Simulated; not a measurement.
# SnMg2, a composed functional: a self-consistent calculation at fixed positions

Program: an electronic-structure code (development build), plane waves with its own PAW datasets. The cell is a slab in vacuum. It was generated, and needn't be a real material.

## Input

Lengths are in Å, energies in eV and positions fractional. Keys for the starting density, mixing and convergence are left out.

```yaml
crystal:
  lattice:
    - [4.693918, 0.0, 0.0]
    - [0.020135, -6.662804, 0.0]
    - [0.0, 0.0, 17.22648855]
  atoms:
    - { symbol: Sn, position: [0.229267, 0.282882, 0.49342616] }
    - { symbol: Mg, position: [0.733591, 0.530726, 0.50657385] }
    - { symbol: Mg, position: [0.733578, 0.03036, 0.50047469] }
kpoints:
  mp_grid: { grid: [4, 3, 1], shift: [0.5, 0.0, 0.0] }
magnetization:
  spin_polarized: false
scf:
  occupations: { method: fermi_dirac }
  lower_state_search: "off"
hamiltonian:
  pseudopotentials: { kind: paw }
  xc: { exchange: r2scan, correlation: pbe }
efield:
  axis: 3
  dipole_correction: true
  amplitude: 0.054
basis:
  ecutwfc: 500
```

## Result

- Free energy: -9888.6231 eV per cell, -3296.2077 eV per atom (its zero depends on the PAW datasets)
- Energy extrapolated to zero smearing: -9888.5795 eV per cell
- Valence electrons: 34
- k-points at the start of the run: 6
- Spin: not polarised

Electrons near each atom are the smooth valence density's integral over a sphere (radii in Å: Sn 1.40, Mg 1.40). The spheres may overlap, only waves up to 11 Å⁻¹ are summed, and the values aren't ionic charges.

| Atom | Electrons |
|---|---|
| Sn 1 | 12.20 |
| Mg 2 | 8.72 |
| Mg 3 | 8.71 |

Long-wave Fourier components of the smooth valence density, as its integral over the cell times exp(-iG·r), in electrons:

| h k l | d, Å | Re | Im |
|---|---|---|---|
| 0 0 1 | 17.227 | -33.4 | -0.15 |
| 0 0 2 | 8.613 | 31.7 | 0.26 |
| 0 1 0 | 6.663 | -2.53 | -12.1 |
| 0 1 1 | 6.214 | 1.92 | 11.6 |
| 0 1 -1 | 6.214 | 3.03 | 12.1 |
| 0 0 3 | 5.742 | -29.3 | -0.32 |
| 0 1 2 | 5.270 | -1.26 | -10.7 |
| 0 1 -2 | 5.270 | -3.38 | -11.6 |
| 1 0 0 | 4.694 | -0.27 | 5.47 |
| 1 0 1 | 4.529 | -0.51 | -5.60 |
| 1 0 -1 | 4.529 | 1.06 | -5.42 |
| 0 1 3 | 4.350 | 0.63 | 9.61 |
| 0 1 -3 | 4.350 | 3.55 | 10.9 |
| 0 0 4 | 4.307 | 26.7 | 0.30 |

This state isn't known to be the ground state.
